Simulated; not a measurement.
# Sn2Li5, r2SCAN: a self-consistent calculation at fixed positions

Program: an electronic-structure code (development build), plane waves with its own PAW datasets. The cell matches entry 7221114 of the Crystallography Open Database, at 0.997 times its volume per atom.

## Input

Lengths are in Å, energies in eV and positions fractional. Keys for the starting density, mixing and convergence are left out.

```yaml
crystal:
  lattice:
    - [2.367546, 4.10071, 0.0]
    - [-2.367546, 4.10071, 0.0]
    - [0.0, -2.733807, 6.603156]
  atoms:
    - { symbol: Sn, position: [0.0727, 0.0727, 0.2181] }
    - { symbol: Sn, position: [0.9273, 0.9273, 0.7819] }
    - { symbol: Li, position: [0.5, 0.5, 0.5] }
    - { symbol: Li, position: [0.21, 0.21, 0.63] }
    - { symbol: Li, position: [0.79, 0.79, 0.37] }
    - { symbol: Li, position: [0.352, 0.352, 0.056] }
    - { symbol: Li, position: [0.648, 0.648, 0.944] }
kpoints:
  mp_grid: { grid: [5, 5, 3], shift: [0.0, 0.0, 0.5] }
magnetization:
  spin_polarized: false
scf:
  occupations: { method: gaussian, width: 0.0534 }
  lower_state_search: "off"
hamiltonian:
  pseudopotentials: { kind: paw }
  xc: r2scan
basis:
  ecutwfc: 500
```

## Result

- Free energy: -13105.9517 eV per cell, -1872.2788 eV per atom (its zero depends on the PAW datasets)
- Energy extrapolated to zero smearing: -13105.9504 eV per cell
- Valence electrons: 43
- k-points at the start of the run: 24
- Spin: not polarised

Electrons near each atom are the smooth valence density's integral over a sphere (radii in Å: Sn 1.40, Li 1.40). The spheres may overlap, only waves up to 11 Å⁻¹ are summed, and the values aren't ionic charges.

| Atom | Electrons |
|---|---|
| Sn 1 | 12.31 |
| Sn 2 | 12.31 |
| Li 3 | 2.50 |
| Li 4 | 2.71 |
| Li 5 | 2.71 |
| Li 6 | 2.61 |
| Li 7 | 2.61 |

Long-wave Fourier components of the smooth valence density, as its integral over the cell times exp(-iG·r), in electrons:

| h k l | d, Å | Re | Im |
|---|---|---|---|
| 0 0 1 | 6.603 | 3.62 | 0.00 |
| 0 1 0 | 4.016 | 14.5 | 0.00 |
| 1 0 0 | 4.016 | 14.5 | 0.00 |
| 1 1 -1 | 4.016 | 14.5 | 0.00 |
| 1 0 -1 | 3.789 | 9.12 | 0.00 |
| 0 1 -1 | 3.789 | 9.12 | 0.00 |
| 1 1 0 | 3.789 | 9.12 | 0.00 |
| 0 0 2 | 3.302 | -11.9 | 0.00 |
| 1 0 1 | 3.159 | -3.63 | 0.00 |
| 0 1 1 | 3.159 | -3.63 | 0.00 |
| 1 1 -2 | 3.159 | -3.64 | 0.00 |
| 0 1 -2 | 2.849 | -8.29 | 0.00 |
| 1 0 -2 | 2.849 | -8.29 | 0.00 |
| 1 1 1 | 2.849 | -8.30 | 0.00 |

This state isn't known to be the ground state.
